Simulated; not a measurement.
# S2KCr, a composed functional: a self-consistent calculation at fixed positions

Program: an electronic-structure code (development build), plane waves with its own PAW datasets. The cell is strained, with displaced atoms. It was generated, and needn't be a real material.

## Input

Lengths are in Å, energies in eV and positions fractional. Keys for the starting density, mixing and convergence are left out.

```yaml
crystal:
  lattice:
    - [3.624976, -0.148196, -0.010879]
    - [-1.940829, 3.233859, -0.015142]
    - [0.064352, -2.152835, 7.191577]
  atoms:
    - { symbol: S, position: [0.303435, 0.535973, 0.838743] }
    - { symbol: S, position: [0.71802, 0.42336, 0.163094] }
    - { symbol: K, position: [0.4698, 0.981265, 0.517542] }
    - { symbol: Cr, position: [0.003701, 9.5e-05, 0.984683] }
kpoints:
  mp_grid: { grid: [4, 4, 2], shift: [0, 0, 0] }
magnetization:
  spin_polarized: false
scf:
  occupations: { method: fermi_dirac, width: 0.135 }
hamiltonian:
  pseudopotentials: { kind: paw }
  xc: { exchange: pbe, correlation: pbe, exx: { coeff: 0.177 } }
basis:
  ecutwfc: 420
```

## Result

The hybrid ran on the mesh above. Its free energy and density were then corrected to a 6×6×3 mesh, by adding the change that a PBE run showed between the two meshes.

- Free energy: -6722.1638 eV per cell, -1680.5410 eV per atom (its zero depends on the PAW datasets)
- Valence electrons: 35
- k-points at the start of the run: 20
- Spin: not polarised

Electrons near each atom are the smooth valence density's integral over a sphere (radii in Å: S 1.32, K 1.40, Cr 1.40). The spheres may overlap, only waves up to 11 Å⁻¹ are summed, and the values aren't ionic charges.

| Atom | Electrons |
|---|---|
| S 1 | 5.55 |
| S 2 | 5.38 |
| K 3 | 7.86 |
| Cr 4 | 13.54 |

Long-wave Fourier components of the smooth valence density, as its integral over the cell times exp(-iG·r), in electrons:

| h k l | d, Å | Re | Im |
|---|---|---|---|
| 0 0 1 | 7.177 | 10.6 | 2.04 |
| 0 0 2 | 3.589 | 12.5 | 0.75 |
| 1 -1 0 | 3.216 | 3.89 | -0.51 |
| 0 1 -1 | 3.124 | 3.29 | -2.25 |
| 1 -1 1 | 3.115 | 9.76 | 1.54 |
| 0 1 0 | 3.014 | 9.37 | -0.06 |
| 1 0 0 | 2.997 | 2.94 | -1.09 |
| 1 0 -1 | 2.928 | 8.94 | 0.68 |
| 1 -1 -1 | 2.783 | 17.0 | -0.88 |
| 0 1 -2 | 2.736 | 16.1 | 0.30 |
| 1 0 1 | 2.628 | 15.7 | 0.76 |
| 1 -1 2 | 2.597 | 0.74 | 2.78 |
| 0 1 1 | 2.527 | 1.16 | 0.36 |
| 1 0 -2 | 2.493 | 1.55 | -3.23 |

This state isn't known to be the ground state.
